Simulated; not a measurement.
# RbLuO2, HSE06 with spin-orbit coupling: a self-consistent calculation at fixed positions

Program: an electronic-structure code (development build), plane waves with its own PAW datasets. The cell is strained, with displaced atoms. It was generated, and needn't be a real material.

## Input

Lengths are in Å, energies in eV and positions fractional. Keys for the starting density, mixing and convergence are left out.

```yaml
crystal:
  lattice:
    - [3.396953, 0.009448, -0.0239]
    - [-1.690294, 2.940379, 0.026008]
    - [-0.050326, -1.932924, 6.397394]
  atoms:
    - { symbol: Rb, position: [0.959396, 0.008511, 0.023439] }
    - { symbol: Lu, position: [0.523334, 0.082189, 0.525888] }
    - { symbol: O, position: [0.145299, 0.441338, 0.66379] }
    - { symbol: O, position: [0.743784, 0.517299, 0.319127] }
kpoints:
  mp_grid: { grid: [4, 4, 2], shift: [0, 0, 0] }
magnetization:
  noncollinear: true
  spin_orbit: true
scf:
  occupations: { method: cold, width: 0.0962 }
hamiltonian:
  pseudopotentials: { kind: paw_fr }
  xc: hse06
basis:
  ecutwfc: 420
```

## Result

The hybrid ran on the mesh above. Its free energy and density were then corrected to a 6×6×3 mesh, by adding the change that a PBE run showed between the two meshes.

- Free energy: -19142.0675 eV per cell, -4785.5169 eV per atom (its zero depends on the PAW datasets)
- Valence electrons: 46
- k-points at the start of the run: 20
- Spin: spinor wavefunctions, with every site's spin moment under 0.01 μB

Electrons near each atom are the smooth valence density's integral over a sphere (radii in Å: Rb 1.40, Lu 1.40, O 0.95). The spheres may overlap, only waves up to 11 Å⁻¹ are summed, and the values aren't ionic charges.

| Atom | Electrons |
|---|---|
| Rb 1 | 7.55 |
| Lu 2 | 23.36 |
| O 3 | 5.83 |
| O 4 | 5.71 |

Long-wave Fourier components of the smooth valence density, as its integral over the cell times exp(-iG·r), in electrons:

| h k l | d, Å | Re | Im |
|---|---|---|---|
| 0 0 1 | 6.406 | -20.5 | 2.20 |
| 0 0 2 | 3.203 | 15.8 | -7.58 |
| 1 0 0 | 2.912 | -10.2 | 4.41 |
| 1 -1 0 | 2.909 | -12.6 | -5.04 |
| 0 1 -1 | 2.907 | -9.63 | 6.40 |
| 1 0 -1 | 2.826 | 11.8 | -0.77 |
| 0 1 0 | 2.823 | 9.76 | -9.52 |
| 1 -1 1 | 2.794 | 12.7 | 2.02 |
| 1 -1 -1 | 2.524 | 23.6 | 10.5 |
| 1 0 1 | 2.506 | 22.9 | -2.05 |
| 0 1 -2 | 2.500 | 24.1 | -2.01 |
| 0 1 1 | 2.349 | -3.82 | 9.56 |
| 1 0 -2 | 2.349 | -7.56 | -0.09 |
| 1 -1 2 | 2.314 | -5.74 | 1.44 |

This state isn't known to be the ground state.
